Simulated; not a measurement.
# ClH, r2SCAN: a self-consistent calculation at fixed positions

Program: an electronic-structure code (development build), plane waves with its own PAW datasets. The system is an isolated atom, molecule or cluster in a periodic box.

## Input

Lengths are in Å, energies in eV and positions fractional. Keys for the starting density, mixing and convergence are left out.

```yaml
crystal:
  lattice:
    - [9.074741, 0.0, 0.0]
    - [0.0, 9.074741, 0.0]
    - [0.0, 0.0, 9.074741]
  atoms:
    - { symbol: Cl, position: [0.5, 0.5, 0.425951364], spin: 0.5 }
    - { symbol: H, position: [0.5, 0.5, 0.574048636], spin: 0.5 }
kpoints:
  mp_grid: { grid: [1, 1, 1], shift: [0.0, 0.0, 0.0] }
magnetization:
  spin_polarized: true
scf:
  occupations: { method: fermi_dirac, width: 0.0864 }
hamiltonian:
  pseudopotentials: { kind: paw }
  xc: r2scan
basis:
  ecutwfc: 500
total_charge: 1
```

## Result

- Free energy: -1090.2278 eV per cell, -545.1139 eV per atom (its zero depends on the PAW datasets)
- Energy extrapolated to zero smearing: -1090.2275 eV per cell
- Valence electrons: 7
- k-points at the start of the run: 1 (the crystal's symmetry wasn't imposed)
- Spin: collinear
- Total spin moment of the cell: about 1.0 μB

Electrons near each atom are the smooth valence density's integral over a sphere (radii in Å: Cl 1.28, H 0.66). The spheres may overlap, only waves up to 11 Å⁻¹ are summed, and the values aren't ionic charges. The spin moments are the program's own, from other spheres that don't overlap.

| Atom | Electrons | Spin moment, μB |
|---|---|---|
| Cl 1 | 5.82 | 0.22 |
| H 2 | 0.65 | -0.01 |

Long-wave Fourier components of the smooth valence density, as its integral over the cell times exp(-iG·r), in electrons:

| h k l | d, Å | Re | Im |
|---|---|---|---|
| 0 0 1 | 9.075 | -5.89 | -2.34 |
| 0 1 0 | 9.075 | -6.53 | 0.00 |
| 1 0 0 | 9.075 | -6.53 | 0.00 |
| 0 1 1 | 6.417 | 5.50 | 2.16 |
| 0 1 -1 | 6.417 | 5.50 | -2.16 |
| 1 0 1 | 6.417 | 5.50 | 2.16 |
| 1 0 -1 | 6.417 | 5.50 | -2.16 |
| 1 1 0 | 6.417 | 6.02 | 0.00 |
| 1 -1 0 | 6.417 | 6.18 | 0.00 |
| 1 1 1 | 5.239 | -5.07 | -1.98 |
| 1 1 -1 | 5.239 | -5.07 | 1.98 |
| 1 -1 1 | 5.239 | -5.21 | -2.04 |
| 1 -1 -1 | 5.239 | -5.21 | 2.04 |
| 0 0 2 | 4.537 | 3.32 | 3.34 |

This state isn't known to be the ground state.
